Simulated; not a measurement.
# Ge2I4, PBE: a self-consistent calculation at fixed positions

Program: an electronic-structure code (development build), plane waves with its own PAW datasets. The cell is strained, with displaced atoms. It was generated, and needn't be a real material.

## Input

Lengths are in Å, energies in eV and positions fractional. Keys for the starting density, mixing and convergence are left out.

```yaml
crystal:
  lattice:
    - [6.207641, 3.557078, -0.017675]
    - [-2.071554, 3.561132, 0.021957]
    - [-0.032579, 0.022874, 6.670304]
  atoms:
    - { symbol: Ge, position: [0.000131, 0.987523, 0.996666] }
    - { symbol: Ge, position: [0.508274, 0.502481, 0.996539] }
    - { symbol: I, position: [0.160489, 0.51732, 0.255432] }
    - { symbol: I, position: [0.667926, 0.002653, 0.256989] }
    - { symbol: I, position: [0.335191, 0.988384, 0.758254] }
    - { symbol: I, position: [0.838614, 0.493463, 0.738028] }
kpoints:
  mp_grid: { grid: [3, 5, 3], shift: [0.5, 0.0, 0.0] }
magnetization:
  spin_polarized: false
scf:
  occupations: { method: fermi_dirac }
  lower_state_search: "off"
hamiltonian:
  pseudopotentials: { kind: paw }
  xc: pbe
basis:
  ecutwfc: 420
```

## Result

- Free energy: -38643.2448 eV per cell, -6440.5408 eV per atom (its zero depends on the PAW datasets)
- Energy extrapolated to zero smearing: -38643.2448 eV per cell
- Valence electrons: 96
- k-points at the start of the run: 23
- Spin: not polarised

Electrons near each atom are the smooth valence density's integral over a sphere (radii in Å: Ge 1.40, I 1.40). The spheres may overlap, only waves up to 11 Å⁻¹ are summed, and the values aren't ionic charges.

| Atom | Electrons |
|---|---|
| Ge 1 | 12.59 |
| Ge 2 | 12.58 |
| I 3 | 15.09 |
| I 4 | 15.09 |
| I 5 | 15.10 |
| I 6 | 15.08 |

Long-wave Fourier components of the smooth valence density, as its integral over the cell times exp(-iG·r), in electrons:

| h k l | d, Å | Re | Im |
|---|---|---|---|
| 1 0 0 | 7.154 | 0.92 | 0.85 |
| 0 0 1 | 6.670 | 23.8 | 0.47 |
| 1 0 -1 | 4.891 | -1.31 | -0.69 |
| 1 0 1 | 4.867 | -0.36 | -1.32 |
| 0 1 0 | 4.120 | 0.02 | 2.60 |
| 1 -1 0 | 3.580 | -5.31 | -1.22 |
| 2 0 0 | 3.577 | -0.72 | -0.92 |
| 1 1 0 | 3.560 | -0.57 | 0.24 |
| 0 1 1 | 3.522 | 1.97 | 0.92 |
| 0 1 -1 | 3.488 | 0.64 | 1.06 |
| 0 0 2 | 3.335 | -23.5 | 2.07 |
| 1 -1 -1 | 3.170 | -14.6 | -2.00 |
| 2 0 -1 | 3.159 | 57.3 | -1.22 |
| 1 1 1 | 3.150 | 57.4 | -0.24 |

This state isn't known to be the ground state.
